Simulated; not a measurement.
# LuFe2O4, a composed functional: a self-consistent calculation at fixed positions

Program: an electronic-structure code (development build), plane waves with its own PAW datasets. The cell is a slab in vacuum. It was generated, and needn't be a real material.

## Input

Lengths are in Å, energies in eV and positions fractional. Keys for the starting density, mixing and convergence are left out.

```yaml
crystal:
  lattice:
    - [8.498603, 0.0, 0.0]
    - [0.019982, 3.362071, 0.0]
    - [0.0, 0.0, 12.943866]
  atoms:
    - { symbol: Lu, position: [0.906981, 0.433241, 0.19391] }
    - { symbol: Fe, position: [0.61737, 0.915032, 0.064281] }
    - { symbol: Fe, position: [0.322362, 0.404104, 0.081814] }
    - { symbol: O, position: [0.372681, 0.918434, 0.019174] }
    - { symbol: O, position: [0.559134, 0.414509, 0.136731] }
    - { symbol: O, position: [0.844794, 0.9131, 0.105243] }
    - { symbol: O, position: [0.117165, 0.451578, 0.061378] }
kpoints:
  mp_grid: { grid: [2, 5, 1], shift: [0.0, 0.5, 0.0] }
magnetization:
  spin_polarized: false
scf:
  occupations: { method: methfessel_paxton, width: 0.104 }
  lower_state_search: "off"
hamiltonian:
  pseudopotentials: { kind: paw }
  xc:
    exchange: { pbe: { weight: 1.0, kappa: 0.566, mu: 0.231 } }
    correlation: lyp
basis:
  ecutwfc: 420
```

## Result

- Free energy: -25955.3754 eV per cell, -3707.9108 eV per atom (its zero depends on the PAW datasets)
- Energy extrapolated to zero smearing: -25955.3746 eV per cell
- Valence electrons: 81
- k-points at the start of the run: 6
- Spin: not polarised

Electrons near each atom are the smooth valence density's integral over a sphere (radii in Å: Lu 1.40, Fe 1.40, O 0.95). The spheres may overlap, only waves up to 11 Å⁻¹ are summed, and the values aren't ionic charges.

| Atom | Electrons |
|---|---|
| Lu 1 | 22.93 |
| Fe 2 | 15.62 |
| Fe 3 | 16.20 |
| O 4 | 5.54 |
| O 5 | 5.53 |
| O 6 | 5.68 |
| O 7 | 5.49 |

Long-wave Fourier components of the smooth valence density, as its integral over the cell times exp(-iG·r), in electrons:

| h k l | d, Å | Re | Im |
|---|---|---|---|
| 0 0 1 | 12.944 | 56.4 | -47.5 |
| 1 0 0 | 8.498 | -0.24 | 8.21 |
| 1 0 1 | 7.104 | 1.78 | -9.93 |
| 1 0 -1 | 7.104 | -21.7 | 8.61 |
| 0 0 2 | 6.472 | 10.8 | -54.0 |
| 1 0 2 | 5.149 | -16.1 | -13.3 |
| 1 0 -2 | 5.149 | -29.5 | -15.8 |
| 0 0 3 | 4.315 | -12.3 | -29.9 |
| 2 0 0 | 4.249 | 3.42 | 17.1 |
| 2 0 1 | 4.037 | 14.2 | -0.56 |
| 2 0 -1 | 4.037 | -17.7 | 10.9 |
| 1 0 3 | 3.847 | -24.4 | 5.15 |
| 1 0 -3 | 3.847 | -8.34 | -34.6 |
| 2 0 2 | 3.552 | 0.08 | -14.9 |

This state isn't known to be the ground state.
